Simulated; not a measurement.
# Zr4Re8, PBE: a self-consistent calculation at fixed positions

Program: an electronic-structure code (development build), plane waves with its own PAW datasets. The cell is strained, with displaced atoms. It was generated, and needn't be a real material.

## Input

Lengths are in Å, energies in eV and positions fractional. Keys for the starting density, mixing and convergence are left out.

```yaml
crystal:
  lattice:
    - [5.119491, -0.078597, -0.058009]
    - [-2.627812, 4.736287, 0.142277]
    - [-0.094748, 0.213634, 8.892643]
  atoms:
    - { symbol: Zr, position: [0.287673, 0.631075, 0.072369] }
    - { symbol: Zr, position: [0.658228, 0.306986, 0.539257] }
    - { symbol: Zr, position: [0.324288, 0.655795, 0.462412] }
    - { symbol: Zr, position: [0.671041, 0.336648, 0.952742] }
    - { symbol: Re, position: [0.848589, 0.635832, 0.24047] }
    - { symbol: Re, position: [0.182111, 0.850859, 0.76652] }
    - { symbol: Re, position: [0.357142, 0.186576, 0.262586] }
    - { symbol: Re, position: [0.154543, 0.329937, 0.773401] }
    - { symbol: Re, position: [0.831357, 0.178372, 0.241212] }
    - { symbol: Re, position: [0.666606, 0.842741, 0.762962] }
    - { symbol: Re, position: [0.014496, 0.992524, 0.001735] }
    - { symbol: Re, position: [0.001316, 0.009266, 0.496157] }
kpoints:
  mp_grid: { grid: [4, 4, 2], shift: [0.0, 0.0, 0.0] }
magnetization:
  spin_polarized: false
scf:
  occupations: { method: fermi_dirac }
  lower_state_search: "off"
hamiltonian:
  pseudopotentials: { kind: paw }
  xc: pbe
basis:
  ecutwfc: 420
```

## Result

- Free energy: -103682.0949 eV per cell, -8640.1746 eV per atom (its zero depends on the PAW datasets)
- Energy extrapolated to zero smearing: -103681.9225 eV per cell
- Valence electrons: 168
- k-points at the start of the run: 20
- Spin: not polarised

Electrons near each atom are the smooth valence density's integral over a sphere (radii in Å: Zr 1.40, Re 1.40). The spheres may overlap, only waves up to 11 Å⁻¹ are summed, and the values aren't ionic charges.

| Atom | Electrons |
|---|---|
| Zr 1 | 10.16 |
| Zr 2 | 10.07 |
| Zr 3 | 9.99 |
| Zr 4 | 10.10 |
| Re 5 | 13.99 |
| Re 6 | 13.88 |
| Re 7 | 14.02 |
| Re 8 | 13.84 |
| Re 9 | 14.03 |
| Re 10 | 13.89 |
| Re 11 | 13.95 |
| Re 12 | 13.70 |

Long-wave Fourier components of the smooth valence density, as its integral over the cell times exp(-iG·r), in electrons:

| h k l | d, Å | Re | Im |
|---|---|---|---|
| 0 0 1 | 8.883 | 4.17 | -2.17 |
| 0 1 0 | 4.691 | 14.3 | -5.68 |
| 1 -1 0 | 4.548 | 10.5 | -2.04 |
| 0 0 2 | 4.442 | -16.6 | 4.77 |
| 1 0 0 | 4.439 | 18.4 | -1.97 |
| 0 1 1 | 4.232 | -13.9 | 8.35 |
| 1 -1 -1 | 4.119 | 13.1 | -4.43 |
| 0 1 -1 | 4.069 | 9.73 | -4.82 |
| 1 -1 1 | 3.982 | -12.0 | 1.69 |
| 1 0 1 | 3.977 | 14.3 | -1.19 |
| 1 0 -1 | 3.963 | -5.60 | 0.05 |
| 0 1 2 | 3.305 | 2.33 | 3.03 |
| 1 -1 -2 | 3.246 | 0.65 | -4.00 |
| 0 1 -2 | 3.151 | -2.38 | -2.48 |

This state isn't known to be the ground state.
